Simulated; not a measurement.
# Ni2Si2Sm2, PBE +U: a self-consistent calculation at fixed positions

Program: an electronic-structure code (development build), plane waves with its own PAW datasets. The cell is a known structure type with other elements put in, then strained and with its atoms displaced. It was generated, and needn't be a real material.

## Input

Lengths are in Å, energies in eV and positions fractional. Keys for the starting density, mixing and convergence are left out.

```yaml
crystal:
  lattice:
    - [4.204414, 0.099023, -0.020498]
    - [-2.016451, 3.45183, 0.026487]
    - [-0.037563, 0.03436, 8.075433]
  atoms:
    - { symbol: Ni, position: [0.320406, 0.642527, 0.261986], spin: 2.0 }
    - { symbol: Ni, position: [0.637523, 0.304955, 0.753327], spin: -2.0 }
    - { symbol: Si, position: [0.371432, 0.679016, 0.757376] }
    - { symbol: Si, position: [0.648592, 0.334333, 0.262839] }
    - { symbol: Sm, position: [0.982678, 0.998671, 0.002512], spin: 5.0 }
    - { symbol: Sm, position: [0.050533, 0.04717, 0.519797], spin: -5.0 }
kpoints:
  mp_grid: { grid: [5, 5, 3], shift: [0.5, 0.0, 0.5] }
magnetization:
  spin_polarized: true
scf:
  occupations: { method: fermi_dirac, width: 0.0622 }
hamiltonian:
  pseudopotentials: { kind: paw }
  xc: pbe
  hubbard:
    projectors: all-electron-ortho-atomic
    sites:
      - { species: Ni, l: d, u_eff: 2.49 }
      - { species: Sm, l: f, u_eff: 2.5 }
basis:
  ecutwfc: 420
```

## Result

- Free energy: -29439.7596 eV per cell, -4906.6266 eV per atom (its zero depends on the PAW datasets)
- Energy extrapolated to zero smearing: -29439.7044 eV per cell
- Valence electrons: 76
- k-points at the start of the run: 38
- Spin: collinear
- Total spin moment of the cell: about 0.1 μB

Electrons near each atom are the smooth valence density's integral over a sphere (radii in Å: Ni 1.38, Si 1.40, Sm 1.40). The spheres may overlap, only waves up to 11 Å⁻¹ are summed, and the values aren't ionic charges. The spin moments are the program's own, from other spheres that don't overlap.

| Atom | Electrons | Spin moment, μB |
|---|---|---|
| Ni 1 | 17.75 | 0.01 |
| Ni 2 | 17.88 | 0.01 |
| Si 3 | 3.58 | 0.00 |
| Si 4 | 3.40 | 0.01 |
| Sm 5 | 13.74 | 5.51 |
| Sm 6 | 13.75 | -5.45 |

Long-wave Fourier components of the smooth valence density, as its integral over the cell times exp(-iG·r), in electrons:

| h k l | d, Å | Re | Im |
|---|---|---|---|
| 0 0 1 | 8.075 | -0.95 | 1.62 |
| 0 0 2 | 4.037 | -12.9 | 0.40 |
| 1 0 0 | 3.680 | 1.78 | -4.12 |
| 1 -1 0 | 3.527 | 5.18 | 1.29 |
| 0 1 0 | 3.498 | 3.97 | -5.13 |
| 1 0 -1 | 3.354 | 22.0 | 7.48 |
| 1 0 1 | 3.344 | -20.5 | 2.70 |
| 1 -1 -1 | 3.248 | -22.2 | -0.13 |
| 0 1 1 | 3.221 | 23.4 | 6.92 |
| 1 -1 1 | 3.217 | 22.9 | 0.27 |
| 0 1 -1 | 3.199 | -21.2 | -3.30 |
| 1 0 -2 | 2.725 | 29.3 | 3.61 |
| 1 0 2 | 2.715 | 30.6 | -3.22 |
| 0 0 3 | 2.692 | 2.69 | 2.13 |

This state isn't known to be the ground state. An open f shell has many self-consistent states, and a run often ends in a higher one.
